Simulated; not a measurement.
# TaF3, PBE: a self-consistent calculation at fixed positions

Program: an electronic-structure code (development build), plane waves with its own PAW datasets. The cell matches entry 2311073 of the Crystallography Open Database, at 0.995 times its volume per atom.

## Input

Lengths are in Å, energies in eV and positions fractional. Keys for the starting density, mixing and convergence are left out.

```yaml
crystal:
  lattice:
    - [3.89474, 0.0, 0.0]
    - [0.0, 3.89474, 0.0]
    - [0.0, 0.0, 3.89474]
  atoms:
    - { symbol: Ta, position: [0.0, 0.0, 0.0] }
    - { symbol: F, position: [0.5, 0.0, 0.0] }
    - { symbol: F, position: [0.0, 0.5, 0.0] }
    - { symbol: F, position: [0.0, 0.0, 0.5] }
kpoints:
  mp_grid: { grid: [5, 5, 5], shift: [0.0, 0.0, 0.0] }
magnetization:
  spin_polarized: false
scf:
  occupations: { method: fermi_dirac }
  lower_state_search: "off"
hamiltonian:
  pseudopotentials: { kind: paw }
  xc: pbe
basis:
  ecutwfc: 420
```

## Result

- Free energy: -12357.8059 eV per cell, -3089.4515 eV per atom (its zero depends on the PAW datasets)
- Energy extrapolated to zero smearing: -12357.7662 eV per cell
- Valence electrons: 34
- k-points at the start of the run: 10
- Spin: not polarised

Electrons near each atom are the smooth valence density's integral over a sphere (radii in Å: Ta 1.40, F 0.96). The spheres may overlap, only waves up to 11 Å⁻¹ are summed, and the values aren't ionic charges.

| Atom | Electrons |
|---|---|
| Ta 1 | 12.27 |
| F 2 | 6.85 |
| F 3 | 6.85 |
| F 4 | 6.85 |

Long-wave Fourier components of the smooth valence density, as its integral over the cell times exp(-iG·r), in electrons:

| h k l | d, Å | Re | Im |
|---|---|---|---|
| 0 0 1 | 3.895 | 14.4 | 0.00 |
| 0 1 0 | 3.895 | 14.4 | 0.00 |
| 1 0 0 | 3.895 | 14.4 | 0.00 |
| 0 1 1 | 2.754 | 0.79 | 0.00 |
| 0 1 -1 | 2.754 | 0.79 | 0.00 |
| 1 0 1 | 2.754 | 0.79 | 0.00 |
| 1 0 -1 | 2.754 | 0.79 | 0.00 |
| 1 1 0 | 2.754 | 0.79 | 0.00 |
| 1 -1 0 | 2.754 | 0.79 | 0.00 |
| 1 1 1 | 2.249 | -8.94 | 0.00 |
| 1 1 -1 | 2.249 | -8.94 | 0.00 |
| 1 -1 1 | 2.249 | -8.94 | 0.00 |
| 1 -1 -1 | 2.249 | -8.94 | 0.00 |
| 0 0 2 | 1.947 | 15.0 | 0.00 |

This state isn't known to be the ground state.
